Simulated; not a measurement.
# B4Au5Ca2, r2SCAN: a self-consistent calculation at fixed positions

Program: an electronic-structure code (development build), plane waves with its own PAW datasets. The cell is a known structure type with other elements put in, then strained and with its atoms displaced. It was generated, and needn't be a real material.

## Input

Lengths are in Å, energies in eV and positions fractional. Keys for the starting density, mixing and convergence are left out.

```yaml
crystal:
  lattice:
    - [-5.771368, 0.01099, -0.016947]
    - [2.903096, -0.032149, 5.901062]
    - [2.875895, 5.061431, -0.014634]
  atoms:
    - { symbol: B, position: [0.509104, 0.253023, 0.67341] }
    - { symbol: B, position: [0.797327, 0.251615, 0.332799] }
    - { symbol: B, position: [0.557045, 0.733895, 0.323166] }
    - { symbol: B, position: [0.18378, 0.735989, 0.660947] }
    - { symbol: Au, position: [0.248992, 0.525038, 0.493946] }
    - { symbol: Au, position: [0.716881, 0.483404, 0.501251] }
    - { symbol: Au, position: [0.508456, 0.002428, 0.00897] }
    - { symbol: Ca, position: [0.197414, 0.317103, 0.971998] }
    - { symbol: Ca, position: [0.81126, 0.701697, 0.000608] }
    - { symbol: Au, position: [0.031441, 0.990796, 0.503547] }
    - { symbol: Au, position: [0.507044, 0.99812, 0.479417] }
kpoints:
  mp_grid: { grid: [4, 3, 4], shift: [0.5, 0.5, 0.5] }
magnetization:
  spin_polarized: false
scf:
  occupations: { method: fermi_dirac }
  lower_state_search: "off"
hamiltonian:
  pseudopotentials: { kind: paw }
  xc: r2scan
basis:
  ecutwfc: 500
```

## Result

- Free energy: -70084.1350 eV per cell, -6371.2850 eV per atom (its zero depends on the PAW datasets)
- Energy extrapolated to zero smearing: -70084.0591 eV per cell
- Valence electrons: 127
- k-points at the start of the run: 24
- Spin: not polarised

Electrons near each atom are the smooth valence density's integral over a sphere (radii in Å: B 1.15, Au 1.40, Ca 1.40). The spheres may overlap, only waves up to 11 Å⁻¹ are summed, and the values aren't ionic charges.

| Atom | Electrons |
|---|---|
| B 1 | 3.06 |
| B 2 | 2.84 |
| B 3 | 2.91 |
| B 4 | 2.95 |
| Au 5 | 18.23 |
| Au 6 | 18.48 |
| Au 7 | 18.16 |
| Ca 8 | 8.44 |
| Ca 9 | 8.43 |
| Au 10 | 18.20 |
| Au 11 | 18.23 |

Long-wave Fourier components of the smooth valence density, as its integral over the cell times exp(-iG·r), in electrons:

| h k l | d, Å | Re | Im |
|---|---|---|---|
| 0 1 0 | 5.892 | 10.4 | 2.10 |
| 0 0 1 | 5.067 | -36.4 | -1.79 |
| 1 -1 0 | 4.637 | -8.82 | -2.46 |
| 1 -1 -1 | 4.609 | -6.05 | 0.87 |
| 1 0 -1 | 4.607 | -10.6 | -0.55 |
| 1 0 0 | 4.605 | -16.1 | -1.04 |
| 0 1 -1 | 3.859 | 7.98 | 0.79 |
| 0 1 1 | 3.825 | 10.6 | -3.89 |
| 1 -2 0 | 3.109 | -16.9 | -3.78 |
| 1 -2 -1 | 3.091 | -22.3 | 0.22 |
| 1 1 -1 | 3.090 | -27.1 | 0.65 |
| 1 1 0 | 3.080 | -15.6 | 1.29 |
| 0 2 0 | 2.946 | 43.2 | 0.61 |
| 2 -1 -1 | 2.886 | -18.3 | 0.08 |

This state isn't known to be the ground state.
